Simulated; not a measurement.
# Co2Re2Se4, PBE: a self-consistent calculation at fixed positions

Program: an electronic-structure code (development build), plane waves with its own PAW datasets. The cell is a known structure type with other elements put in, at an estimated volume. It was generated, and needn't be a real material.

## Input

Lengths are in Å, energies in eV and positions fractional. Keys for the starting density, mixing and convergence are left out.

```yaml
crystal:
  lattice:
    - [0.0, 5.46242, 0.0]
    - [5.46242, 0.0, 0.0]
    - [2.73121, 2.73121, -5.359278]
  atoms:
    - { symbol: Co, position: [0.0, 0.0, 0.0] }
    - { symbol: Co, position: [0.75, 0.25, 0.5] }
    - { symbol: Re, position: [0.5, 0.5, 0.0] }
    - { symbol: Re, position: [0.25, 0.75, 0.5] }
    - { symbol: Se, position: [0.375, 0.37562, 0.75] }
    - { symbol: Se, position: [0.62438, 0.125, 0.25] }
    - { symbol: Se, position: [0.875, 0.87438, 0.75] }
    - { symbol: Se, position: [0.12562, 0.625, 0.25] }
kpoints:
  mp_grid: { grid: [4, 4, 4], shift: [0.0, 0.0, 0.0] }
magnetization:
  spin_polarized: false
scf:
  occupations: { method: gaussian, width: 0.0314 }
  lower_state_search: "off"
hamiltonian:
  pseudopotentials: { kind: paw }
  xc: pbe
basis:
  ecutwfc: 420
```

## Result

- Free energy: -53861.7630 eV per cell, -6732.7204 eV per atom (its zero depends on the PAW datasets)
- Energy extrapolated to zero smearing: -53861.7592 eV per cell
- Valence electrons: 128
- k-points at the start of the run: 13
- Spin: not polarised

Electrons near each atom are the smooth valence density's integral over a sphere (radii in Å: Co 1.39, Re 1.40, Se 1.40). The spheres may overlap, only waves up to 11 Å⁻¹ are summed, and the values aren't ionic charges.

| Atom | Electrons |
|---|---|
| Co 1 | 16.74 |
| Co 2 | 16.74 |
| Re 3 | 13.94 |
| Re 4 | 13.94 |
| Se 5 | 15.53 |
| Se 6 | 15.53 |
| Se 7 | 15.53 |
| Se 8 | 15.53 |

Long-wave Fourier components of the smooth valence density, as its integral over the cell times exp(-iG·r), in electrons:

| h k l | d, Å | Re | Im |
|---|---|---|---|
| 0 1 0 | 4.867 | 3.20 | -3.20 |
| 0 1 1 | 4.867 | 3.20 | 3.20 |
| 1 0 0 | 4.867 | 3.20 | 3.20 |
| 1 0 1 | 4.867 | 3.20 | -3.20 |
| 1 1 0 | 3.134 | 43.0 | 44.6 |
| 1 1 2 | 3.134 | 43.0 | -44.6 |
| 1 -1 1 | 3.134 | 43.0 | 44.6 |
| 1 -1 -1 | 3.134 | 43.0 | -44.6 |
| 0 1 2 | 2.990 | 4.44 | -4.44 |
| 0 1 -1 | 2.990 | 4.44 | 4.44 |
| 1 0 2 | 2.990 | 4.44 | 4.44 |
| 1 0 -1 | 2.990 | 4.44 | -4.44 |
| 0 2 1 | 2.731 | -1.86 | 0.00 |
| 2 0 1 | 2.731 | -1.86 | 0.00 |

This state isn't known to be the ground state.
